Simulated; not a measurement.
# Cd2Br4, r2SCAN: a self-consistent calculation at fixed positions

Program: an electronic-structure code (development build), plane waves with its own PAW datasets. The cell is a known structure type with other elements put in, at an estimated volume, with no exact symmetry. It was generated, and needn't be a real material.

## Input

Lengths are in Å, energies in eV and positions fractional. Keys for the starting density, mixing and convergence are left out.

```yaml
crystal:
  lattice:
    - [5.8442859, 3.30469301, 0.08983575]
    - [-2.00514113, 3.40349912, -0.01681781]
    - [2.03211328, 1.11947904, 6.41148455]
  atoms:
    - { symbol: Cd, position: [0.995407, 0.011538, 0.99023] }
    - { symbol: Cd, position: [0.529881, 0.495276, 0.997518] }
    - { symbol: Br, position: [0.255626, 0.518246, 0.73347] }
    - { symbol: Br, position: [0.732359, 0.015194, 0.761677] }
    - { symbol: Br, position: [0.24035, 0.00471, 0.268846] }
    - { symbol: Br, position: [0.743199, 0.508384, 0.265059] }
kpoints:
  mp_grid: { grid: [3, 5, 3], shift: [0.5, 0.0, 0.5] }
magnetization:
  spin_polarized: false
scf:
  occupations: { method: gaussian, width: 0.213 }
  lower_state_search: "off"
hamiltonian:
  pseudopotentials: { kind: paw }
  xc: r2scan
basis:
  ecutwfc: 500
```

## Result

- Free energy: -27713.7705 eV per cell, -4618.9617 eV per atom (its zero depends on the PAW datasets)
- Energy extrapolated to zero smearing: -27713.7705 eV per cell
- Valence electrons: 68
- k-points at the start of the run: 23
- Spin: not polarised

Electrons near each atom are the smooth valence density's integral over a sphere (radii in Å: Cd 1.40, Br 1.40). The spheres may overlap, only waves up to 11 Å⁻¹ are summed, and the values aren't ionic charges.

| Atom | Electrons |
|---|---|
| Cd 1 | 18.52 |
| Cd 2 | 18.61 |
| Br 3 | 6.08 |
| Br 4 | 6.17 |
| Br 5 | 6.06 |
| Br 6 | 6.10 |

Long-wave Fourier components of the smooth valence density, as its integral over the cell times exp(-iG·r), in electrons:

| h k l | d, Å | Re | Im |
|---|---|---|---|
| 0 0 1 | 6.380 | 34.4 | 1.32 |
| 1 0 0 | 6.282 | -0.42 | 3.71 |
| 1 0 1 | 5.563 | 0.18 | 4.76 |
| 0 1 0 | 3.950 | -0.02 | -1.41 |
| 1 0 -1 | 3.849 | 0.21 | 4.11 |
| 0 1 -1 | 3.370 | 0.38 | -2.19 |
| 1 -1 0 | 3.365 | 27.9 | -1.71 |
| 1 0 2 | 3.363 | -0.60 | 4.39 |
| 0 1 1 | 3.346 | 0.54 | -0.87 |
| 1 1 0 | 3.323 | 28.8 | -2.90 |
| 2 0 1 | 3.320 | 28.1 | -3.28 |
| 1 -1 1 | 3.250 | 14.6 | -1.50 |
| 1 1 1 | 3.192 | 15.0 | -0.78 |
| 0 0 2 | 3.190 | 15.3 | 3.33 |

This state isn't known to be the ground state.
